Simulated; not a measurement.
# Rh2Ga2, PBEsol: a self-consistent calculation at fixed positions

Program: an electronic-structure code (development build), plane waves with its own PAW datasets. The cell is a crystal's, with a point defect. It was generated, and needn't be a real material.

## Input

Lengths are in Å, energies in eV and positions fractional. Keys for the starting density, mixing and convergence are left out.

```yaml
crystal:
  lattice:
    - [5.825272, -0.097079, 0.008647]
    - [-0.048539, 2.876927, 0.013264]
    - [0.004323, 0.013264, 2.921411]
  atoms:
    - { symbol: Rh, position: [0.956489, 0.971547, 0.995477] }
    - { symbol: Ga, position: [0.561934, 0.996971, 0.009913] }
    - { symbol: Ga, position: [0.248101, 0.371147, 0.481144] }
    - { symbol: Rh, position: [0.74748, 0.343934, 0.489599] }
kpoints:
  mp_grid: { grid: [3, 6, 6], shift: [0.5, 0.0, 0.0] }
magnetization:
  spin_polarized: false
scf:
  occupations: { method: fermi_dirac, width: 0.098 }
  lower_state_search: "off"
hamiltonian:
  pseudopotentials: { kind: paw }
  xc: pbesol
basis:
  ecutwfc: 420
```

## Result

- Free energy: -20159.1769 eV per cell, -5039.7942 eV per atom (its zero depends on the PAW datasets)
- Energy extrapolated to zero smearing: -20159.1344 eV per cell
- Valence electrons: 60
- k-points at the start of the run: 56
- Spin: not polarised

Electrons near each atom are the smooth valence density's integral over a sphere (radii in Å: Rh 1.40, Ga 1.40). The spheres may overlap, only waves up to 11 Å⁻¹ are summed, and the values aren't ionic charges.

| Atom | Electrons |
|---|---|
| Rh 1 | 17.25 |
| Ga 2 | 13.78 |
| Ga 3 | 12.34 |
| Rh 4 | 17.85 |

Long-wave Fourier components of the smooth valence density, as the integral over the cell of the density times exp(-iG·r), in electrons:

| h k l | d, Å | Re | Im |
|---|---|---|---|
| 1 0 0 | 5.823 | 3.53 | 11.7 |
| 0 0 1 | 2.921 | 0.05 | -2.02 |
| 2 0 0 | 2.911 | -4.12 | -1.47 |
| 0 1 0 | 2.876 | 7.25 | -13.1 |
| 1 0 1 | 2.615 | 1.21 | 5.34 |
| 1 -1 0 | 2.613 | -0.11 | 4.70 |
| 1 0 -1 | 2.608 | 1.68 | 3.85 |
| 1 1 0 | 2.545 | 2.29 | 7.67 |
| 2 -1 0 | 2.081 | 20.8 | -13.4 |
| 2 0 1 | 2.066 | 24.5 | 0.25 |
| 2 0 -1 | 2.059 | 25.3 | -2.06 |
| 0 1 1 | 2.059 | 21.6 | 12.8 |
| 0 1 -1 | 2.040 | 23.4 | 11.5 |
| 2 1 0 | 2.012 | 18.1 | 10.5 |

This state isn't known to be the ground state.
